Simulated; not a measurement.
# ZnBiCs2Cl6, r2SCAN with spin-orbit coupling: a self-consistent calculation at fixed positions

Program: an electronic-structure code (development build), plane waves with its own PAW datasets. The cell is a known structure type with other elements put in, at an estimated volume. It was generated, and needn't be a real material.

## Input

Lengths are in Å, energies in eV and positions fractional. Keys for the starting density, mixing and convergence are left out.

```yaml
crystal:
  lattice:
    - [0.0, 5.438158, 5.438158]
    - [5.438158, 0.0, 5.438158]
    - [5.438158, 5.438158, 0.0]
  atoms:
    - { symbol: Zn, position: [0.0, 0.0, 0.0] }
    - { symbol: Bi, position: [0.5, 0.5, 0.5] }
    - { symbol: Cs, position: [0.25, 0.25, 0.25] }
    - { symbol: Cs, position: [0.75, 0.75, 0.75] }
    - { symbol: Cl, position: [0.7477, 0.2523, 0.2523] }
    - { symbol: Cl, position: [0.2523, 0.7477, 0.2523] }
    - { symbol: Cl, position: [0.2523, 0.7477, 0.7477] }
    - { symbol: Cl, position: [0.7477, 0.2523, 0.7477] }
    - { symbol: Cl, position: [0.2523, 0.2523, 0.7477] }
    - { symbol: Cl, position: [0.7477, 0.7477, 0.2523] }
kpoints:
  mp_grid: { grid: [3, 3, 3], shift: [0.0, 0.0, 0.0] }
magnetization:
  noncollinear: true
  spin_orbit: true
scf:
  occupations: { method: cold, width: 0.0396 }
hamiltonian:
  pseudopotentials: { kind: paw_fr }
  xc: r2scan
basis:
  ecutwfc: 500
```

## Result

- Free energy: -33561.0467 eV per cell, -3356.1047 eV per atom (its zero depends on the PAW datasets)
- Energy extrapolated to zero smearing: -33561.0447 eV per cell
- Valence electrons: 87
- k-points at the start of the run: 4
- Spin: spinor wavefunctions, with every site's spin moment under 0.01 μB

Electrons near each atom are the smooth valence density's integral over a sphere (radii in Å: Zn 1.40, Bi 1.40, Cs 1.40, Cl 1.28). The spheres may overlap, only waves up to 11 Å⁻¹ are summed, and the values aren't ionic charges.

| Atom | Electrons |
|---|---|
| Zn 1 | 10.75 |
| Bi 2 | 12.71 |
| Cs 3 | 6.68 |
| Cs 4 | 6.68 |
| Cl 5 | 6.20 |
| Cl 6 | 6.20 |
| Cl 7 | 6.20 |
| Cl 8 | 6.20 |
| Cl 9 | 6.20 |
| Cl 10 | 6.20 |

Long-wave Fourier components of the smooth valence density, as its integral over the cell times exp(-iG·r), in electrons:

| h k l | d, Å | Re | Im |
|---|---|---|---|
| 0 1 0 | 6.279 | -2.22 | 0.00 |
| 1 0 0 | 6.279 | -2.22 | 0.00 |
| 1 1 1 | 6.279 | -2.22 | 0.00 |
| 0 0 1 | 6.279 | -2.22 | 0.00 |
| 0 1 1 | 5.438 | 21.4 | 0.00 |
| 1 0 1 | 5.438 | 21.4 | 0.00 |
| 1 1 0 | 5.438 | 21.4 | 0.00 |
| 1 2 1 | 3.845 | 18.5 | 0.00 |
| 2 1 1 | 3.845 | 18.5 | 0.00 |
| 0 1 -1 | 3.845 | 18.5 | 0.00 |
| 1 0 -1 | 3.845 | 18.5 | 0.00 |
| 1 1 2 | 3.845 | 18.5 | 0.00 |
| 1 -1 0 | 3.845 | 18.5 | 0.00 |
| 0 2 1 | 3.279 | 0.31 | 0.00 |

A later search on this cell and these settings reached a lower state, so the state above isn't the ground state.
